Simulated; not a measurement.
# Ca2AlF8O4, RPBE: a self-consistent calculation at fixed positions

Program: an electronic-structure code (development build), plane waves with its own PAW datasets. The cell is a crystal's, with a point defect. It was generated, and needn't be a real material.

## Input

Lengths are in Å, energies in eV and positions fractional. Keys for the starting density, mixing and convergence are left out.

```yaml
crystal:
  lattice:
    - [4.906878, 0.001523, 0.000463]
    - [-2.31933, 6.36149, 0.000333]
    - [-0.587102, -1.639581, 6.711475]
  atoms:
    - { symbol: Ca, position: [0.367489, 0.392435, 0.224704] }
    - { symbol: Ca, position: [0.647865, 0.616532, 0.772898] }
    - { symbol: Al, position: [0.985998, 0.82082, 0.331925] }
    - { symbol: F, position: [0.221169, 0.669668, 0.297043] }
    - { symbol: F, position: [0.775665, 0.324277, 0.705028] }
    - { symbol: F, position: [0.194594, 0.016708, 0.208351] }
    - { symbol: F, position: [0.79035, 0.979822, 0.789064] }
    - { symbol: F, position: [0.715186, 0.663433, 0.113259] }
    - { symbol: F, position: [0.275766, 0.331165, 0.885173] }
    - { symbol: F, position: [0.231918, 0.363951, 0.5364] }
    - { symbol: F, position: [0.782885, 0.640489, 0.468291] }
    - { symbol: O, position: [0.780978, 0.253075, 0.144706] }
    - { symbol: O, position: [0.214621, 0.746367, 0.847818] }
    - { symbol: O, position: [0.226917, 0.999193, 0.587387] }
    - { symbol: O, position: [0.776664, 0.998973, 0.409375] }
kpoints:
  mp_grid: { grid: [4, 3, 3], shift: [0.5, 0.5, 0.5] }
magnetization:
  spin_polarized: false
scf:
  occupations: { method: fermi_dirac }
  lower_state_search: "off"
hamiltonian:
  pseudopotentials: { kind: paw }
  xc: rpbe
basis:
  ecutwfc: 420
```

## Result

- Free energy: -12931.2966 eV per cell, -862.0864 eV per atom (its zero depends on the PAW datasets)
- Energy extrapolated to zero smearing: -12930.8611 eV per cell
- Valence electrons: 103
- k-points at the start of the run: 18
- Spin: not polarised

Electrons near each atom are the smooth valence density's integral over a sphere (radii in Å: Ca 1.40, Al 1.40, F 0.96, O 0.95). The spheres may overlap, only waves up to 11 Å⁻¹ are summed, and the values aren't ionic charges.

| Atom | Electrons |
|---|---|
| Ca 1 | 8.50 |
| Ca 2 | 8.50 |
| Al 3 | 4.58 |
| F 4 | 6.75 |
| F 5 | 6.45 |
| F 6 | 6.71 |
| F 7 | 6.45 |
| F 8 | 6.78 |
| F 9 | 6.53 |
| F 10 | 6.55 |
| F 11 | 6.79 |
| O 12 | 5.14 |
| O 13 | 5.14 |
| O 14 | 5.16 |
| O 15 | 5.22 |

Long-wave Fourier components of the smooth valence density, as its integral over the cell times exp(-iG·r), in electrons:

| h k l | d, Å | Re | Im |
|---|---|---|---|
| 0 0 1 | 6.712 | -4.67 | -1.34 |
| 0 1 0 | 6.181 | -9.19 | 2.06 |
| 0 1 -1 | 5.203 | -4.80 | -0.90 |
| 1 0 0 | 4.548 | 1.23 | 0.57 |
| 1 -1 0 | 4.545 | 19.7 | -1.35 |
| 0 1 1 | 4.089 | -0.41 | -1.05 |
| 1 0 -1 | 4.088 | 4.54 | 1.10 |
| 1 -1 1 | 3.783 | -3.17 | -0.23 |
| 1 -1 -1 | 3.744 | 3.69 | 1.48 |
| 1 0 1 | 3.508 | -14.1 | -0.42 |
| 0 0 2 | 3.356 | -18.3 | 0.05 |
| 0 1 -2 | 3.295 | 11.1 | -1.23 |
| 1 1 0 | 3.153 | 2.78 | 1.16 |
| 1 1 -1 | 3.152 | 0.06 | 0.58 |

This state isn't known to be the ground state.
